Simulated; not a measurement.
# CuBe2P2O8, r2SCAN: a self-consistent calculation at fixed positions

Program: an electronic-structure code (development build), plane waves with its own PAW datasets. The cell is a known structure type with other elements put in, at an estimated volume. It was generated, and needn't be a real material.

## Input

Lengths are in Å, energies in eV and positions fractional. Keys for the starting density, mixing and convergence are left out.

```yaml
crystal:
  lattice:
    - [4.754268, 0.0, 0.0]
    - [1.901412, 4.969929, 0.0]
    - [0.387542, 1.917675, 6.192746]
  atoms:
    - { symbol: Cu, position: [0.5, 0.0, 0.5] }
    - { symbol: Be, position: [0.21184, 0.73817, 0.19171] }
    - { symbol: Be, position: [0.78816, 0.26183, 0.80829] }
    - { symbol: P, position: [0.8665, 0.3392, 0.28146] }
    - { symbol: P, position: [0.1335, 0.6608, 0.71854] }
    - { symbol: O, position: [0.1796, 0.3337, 0.3316] }
    - { symbol: O, position: [0.8204, 0.6663, 0.6684] }
    - { symbol: O, position: [0.7335, 0.2257, 0.493] }
    - { symbol: O, position: [0.2665, 0.7743, 0.507] }
    - { symbol: O, position: [0.8902, 0.1502, 0.141] }
    - { symbol: O, position: [0.1098, 0.8498, 0.859] }
    - { symbol: O, position: [0.6756, 0.6372, 0.1722] }
    - { symbol: O, position: [0.3244, 0.3628, 0.8278] }
kpoints:
  mp_grid: { grid: [4, 4, 3], shift: [0.0, 0.0, 0.5] }
magnetization:
  spin_polarized: false
scf:
  occupations: { method: gaussian, width: 0.0197 }
  lower_state_search: "off"
hamiltonian:
  pseudopotentials: { kind: paw }
  xc: r2scan
basis:
  ecutwfc: 500
```

## Result

- Free energy: -12888.3001 eV per cell, -991.4077 eV per atom (its zero depends on the PAW datasets)
- Energy extrapolated to zero smearing: -12888.2988 eV per cell
- Valence electrons: 81
- k-points at the start of the run: 26
- Spin: not polarised

Electrons near each atom are the smooth valence density's integral over a sphere (radii in Å: Cu 1.40, Be 1.31, P 1.39, O 0.95). The spheres may overlap, only waves up to 11 Å⁻¹ are summed, and the values aren't ionic charges.

| Atom | Electrons |
|---|---|
| Cu 1 | 19.10 |
| Be 2 | 1.19 |
| Be 3 | 1.19 |
| P 4 | 10.25 |
| P 5 | 10.25 |
| O 6 | 5.94 |
| O 7 | 5.94 |
| O 8 | 5.97 |
| O 9 | 5.97 |
| O 10 | 5.92 |
| O 11 | 5.92 |
| O 12 | 5.93 |
| O 13 | 5.93 |

Long-wave Fourier components of the smooth valence density, as its integral over the cell times exp(-iG·r), in electrons:

| h k l | d, Å | Re | Im |
|---|---|---|---|
| 0 0 1 | 6.193 | -22.4 | 0.00 |
| 0 1 0 | 4.747 | 8.87 | 0.00 |
| 0 1 1 | 4.458 | -25.3 | 0.00 |
| 1 0 0 | 4.434 | -5.59 | 0.00 |
| 1 1 0 | 4.037 | -7.67 | 0.00 |
| 1 1 1 | 3.750 | 2.01 | 0.00 |
| 1 0 -1 | 3.698 | 9.08 | 0.00 |
| 1 0 1 | 3.520 | 24.0 | 0.00 |
| 0 1 -1 | 3.323 | -3.62 | 0.00 |
| 1 1 -1 | 3.104 | 25.6 | 0.00 |
| 0 0 2 | 3.096 | 8.70 | 0.00 |
| 0 1 2 | 3.037 | 29.3 | 0.00 |
| 1 -1 0 | 2.784 | -12.6 | 0.00 |
| 1 -1 -1 | 2.760 | 12.6 | 0.00 |

This state isn't known to be the ground state.
